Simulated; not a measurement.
# Sr2ZnN2, PBE: a self-consistent calculation at fixed positions

Program: an electronic-structure code (development build), plane waves with its own PAW datasets. The cell is strained, with displaced atoms. It was generated, and needn't be a real material.

## Input

Lengths are in Å, energies in eV and positions fractional. Keys for the starting density, mixing and convergence are left out.

```yaml
crystal:
  lattice:
    - [-0.002501, 3.852562, 0.002766]
    - [3.863944, -0.002501, 0.002298]
    - [1.926868, 1.920392, -6.46566]
  atoms:
    - { symbol: Sr, position: [0.333552, 0.363292, 0.316453] }
    - { symbol: Sr, position: [0.608561, 0.676238, 0.679028] }
    - { symbol: Zn, position: [0.987587, 0.013867, 0.035482] }
    - { symbol: "N", position: [0.178384, 0.145829, 0.699063] }
    - { symbol: "N", position: [0.887072, 0.8824, 0.272712] }
kpoints:
  mp_grid: { grid: [5, 5, 3], shift: [0.0, 0.0, 0.0] }
magnetization:
  spin_polarized: false
scf:
  occupations: { method: fermi_dirac }
  lower_state_search: "off"
hamiltonian:
  pseudopotentials: { kind: paw }
  xc: pbe
basis:
  ecutwfc: 420
```

## Result

- Free energy: -11176.4546 eV per cell, -2235.2909 eV per atom (its zero depends on the PAW datasets)
- Energy extrapolated to zero smearing: -11176.4532 eV per cell
- Valence electrons: 42
- k-points at the start of the run: 38
- Spin: not polarised

Electrons near each atom are the smooth valence density's integral over a sphere (radii in Å: Sr 1.40, Zn 1.40, N 1.02). The spheres may overlap, only waves up to 11 Å⁻¹ are summed, and the values aren't ionic charges.

| Atom | Electrons |
|---|---|
| Sr 1 | 8.13 |
| Sr 2 | 8.13 |
| Zn 3 | 12.49 |
| N 4 | 4.66 |
| N 5 | 5.08 |

Long-wave Fourier components of the smooth valence density, as the integral over the cell of the density times exp(-iG·r), in electrons:

| h k l | d, Å | Re | Im |
|---|---|---|---|
| 0 0 1 | 6.468 | 1.56 | -2.61 |
| 0 1 0 | 3.704 | 8.44 | -0.52 |
| 0 1 1 | 3.701 | 7.45 | -2.16 |
| 1 0 0 | 3.694 | 6.80 | -1.65 |
| 1 0 1 | 3.691 | 9.58 | -2.88 |
| 0 0 2 | 3.234 | -5.62 | -5.22 |
| 0 1 -1 | 2.879 | 11.0 | 0.96 |
| 0 1 2 | 2.876 | 9.53 | -5.57 |
| 1 0 -1 | 2.875 | 10.3 | 5.64 |
| 1 0 2 | 2.871 | 10.2 | -0.94 |
| 1 -1 0 | 2.730 | 21.9 | 2.99 |
| 1 1 1 | 2.726 | 22.0 | -2.57 |
| 1 -1 -1 | 2.515 | 2.90 | 2.65 |
| 1 -1 1 | 2.515 | 2.96 | -1.71 |

This state isn't known to be the ground state.
